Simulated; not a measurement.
# CrF6Mg, PBE with spin-orbit coupling: a self-consistent calculation at fixed positions

Program: an electronic-structure code (development build), plane waves with its own PAW datasets. The cell is strained, with displaced atoms. It was generated, and needn't be a real material.

## Input

Lengths are in Å, energies in eV and positions fractional. Keys for the starting density, mixing and convergence are left out.

```yaml
crystal:
  lattice:
    - [5.17798, -0.003351, 0.002335]
    - [-2.591892, 4.486425, -0.001389]
    - [0.003943, -2.990051, 4.451298]
  atoms:
    - { symbol: Cr, position: [0.988967, 0.967288, 0.987627], spin: 3, spin_axis: [0.00074, -0.5576, 0.83011] }
    - { symbol: F, position: [0.258839, 0.934782, 0.796477] }
    - { symbol: F, position: [0.902384, 0.220974, 0.810891] }
    - { symbol: F, position: [0.72459, 0.583406, 0.807698] }
    - { symbol: F, position: [0.705593, 0.097693, 0.24392] }
    - { symbol: F, position: [0.137046, 0.878523, 0.195026] }
    - { symbol: F, position: [0.33106, 0.477461, 0.254853] }
    - { symbol: Mg, position: [0.436817, 0.016871, 0.505325] }
kpoints:
  mp_grid: { grid: [4, 5, 4], shift: [0.0, 0.5, 0.0] }
magnetization:
  noncollinear: true
  spin_orbit: true
scf:
  occupations: { method: cold, width: 0.041 }
hamiltonian:
  pseudopotentials: { kind: paw_fr }
  xc: pbe
basis:
  ecutwfc: 420
```

## Result

- Free energy: -10154.2475 eV per cell, -1269.2809 eV per atom (its zero depends on the PAW datasets)
- Energy extrapolated to zero smearing: -10154.2480 eV per cell
- Valence electrons: 66
- k-points at the start of the run: 80
- Spin: spinor wavefunctions
- Total spin moment of the cell: about (0.5, 1.5, 1.2) μB

Electrons near each atom are the smooth valence density's integral over a sphere (radii in Å: Cr 1.40, F 0.96, Mg 1.40). The spheres may overlap, only waves up to 11 Å⁻¹ are summed, and the values aren't ionic charges. The spin moments are the program's own, under a smooth weight round each atom that overlaps its neighbours', so an atom can show some of a neighbour's spin and they needn't add up to the total.

| Atom | Electrons | Spin moment (x, y, z), μB |
|---|---|---|
| Cr 1 | 16.47 | 0.46, 1.31, 1.01 |
| F 2 | 6.78 | 0.06, 0.17, 0.13 |
| F 3 | 6.64 | 0.01, 0.02, 0.01 |
| F 4 | 7.04 | 0.11, 0.32, 0.24 |
| F 5 | 6.69 | 0.01, 0.04, 0.03 |
| F 6 | 6.83 | 0.06, 0.18, 0.14 |
| F 7 | 6.70 | 0.02, 0.06, 0.04 |
| Mg 8 | 9.60 | 0.00, 0.01, 0.00 |

Long-wave Fourier components of the smooth valence density, as its integral over the cell times exp(-iG·r), in electrons:

| h k l | d, Å | Re | Im |
|---|---|---|---|
| 0 0 1 | 4.451 | 11.5 | 0.15 |
| 1 -1 0 | 4.252 | 0.73 | -7.08 |
| 0 1 -1 | 4.252 | 4.90 | 4.36 |
| 1 0 0 | 4.250 | 6.58 | -2.99 |
| 1 -1 1 | 3.725 | 23.5 | -0.43 |
| 0 1 0 | 3.723 | 22.3 | 0.48 |
| 1 0 -1 | 3.720 | 26.5 | -0.84 |
| 1 0 1 | 2.678 | 11.3 | 7.75 |
| 0 1 -2 | 2.678 | 9.04 | 3.79 |
| 1 -1 -1 | 2.677 | 7.18 | -1.07 |
| 1 -2 1 | 2.591 | 3.85 | -0.92 |
| 2 -1 0 | 2.589 | 3.15 | 1.04 |
| 1 1 -1 | 2.588 | -3.74 | 4.12 |
| 1 -1 2 | 2.296 | 2.55 | -2.27 |

This state isn't known to be the ground state.
